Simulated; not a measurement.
# I4S4O2, a composed functional: a self-consistent calculation at fixed positions

Program: an electronic-structure code (development build), plane waves with its own PAW datasets. The cell is a known structure type with other elements put in, at an estimated volume, with no exact symmetry. It was generated, and needn't be a real material.

## Input

Lengths are in Å, energies in eV and positions fractional. Keys for the starting density, mixing and convergence are left out.

```yaml
crystal:
  lattice:
    - [-0.06264906, 0.00246912, 5.99616385]
    - [6.84444993, 0.05191876, -0.07171989]
    - [3.49892022, 6.0869344, -3.03147175]
  atoms:
    - { symbol: I, position: [0.845481, 0.290731, 0.713496] }
    - { symbol: I, position: [0.138377, 0.665008, 0.331502] }
    - { symbol: I, position: [0.631976, 0.008522, 0.297276] }
    - { symbol: I, position: [0.347558, 0.984068, 0.7024] }
    - { symbol: S, position: [0.61338, 0.568406, 0.159858] }
    - { symbol: S, position: [0.438868, 0.406627, 0.830388] }
    - { symbol: S, position: [0.923246, 0.765506, 0.805993] }
    - { symbol: S, position: [0.082647, 0.249726, 0.174588] }
    - { symbol: O, position: [0.28, 0.509474, 0.006402] }
    - { symbol: O, position: [0.741478, 0.513172, 0.006004] }
kpoints:
  mp_grid: { grid: [4, 3, 3], shift: [0.0, 0.5, 0.0] }
magnetization:
  spin_polarized: false
scf:
  occupations: { method: fermi_dirac }
  lower_state_search: "off"
hamiltonian:
  pseudopotentials: { kind: paw }
  xc: { exchange: { rpbe: 0.13, rpw86: 0.87 }, correlation: pbesol }
basis:
  ecutwfc: 420
```

## Result

- Free energy: -35087.0655 eV per cell, -3508.7066 eV per atom (its zero depends on the PAW datasets)
- Energy extrapolated to zero smearing: -35086.9121 eV per cell
- Valence electrons: 104
- k-points at the start of the run: 19
- Spin: not polarised

Electrons near each atom are the smooth valence density's integral over a sphere (radii in Å: I 1.40, S 1.32, O 0.95). The spheres may overlap, only waves up to 11 Å⁻¹ are summed, and the values aren't ionic charges.

| Atom | Electrons |
|---|---|
| I 1 | 14.92 |
| I 2 | 14.95 |
| I 3 | 14.92 |
| I 4 | 14.93 |
| S 5 | 5.22 |
| S 6 | 4.88 |
| S 7 | 4.85 |
| S 8 | 4.83 |
| O 9 | 5.39 |
| O 10 | 5.51 |

Long-wave Fourier components of the smooth valence density, as its integral over the cell times exp(-iG·r), in electrons:

| h k l | d, Å | Re | Im |
|---|---|---|---|
| 0 0 1 | 6.062 | 0.60 | 1.45 |
| 0 1 1 | 5.998 | -1.21 | 0.70 |
| 0 1 0 | 5.921 | -0.78 | -0.74 |
| 1 0 0 | 5.376 | -1.43 | 0.85 |
| 1 0 -1 | 5.372 | -3.21 | 2.80 |
| 1 -1 -1 | 4.557 | 3.31 | -0.67 |
| 1 1 0 | 4.463 | -0.33 | 1.03 |
| 1 -1 -2 | 3.659 | 27.2 | 4.89 |
| 1 -1 0 | 3.626 | -27.3 | -0.12 |
| 1 1 1 | 3.612 | 27.8 | 2.75 |
| 1 1 -1 | 3.576 | -24.3 | -9.95 |
| 0 1 2 | 3.503 | -34.0 | 2.40 |
| 0 1 -1 | 3.457 | -29.1 | -5.14 |
| 0 2 1 | 3.421 | -15.3 | -3.70 |

This state isn't known to be the ground state.
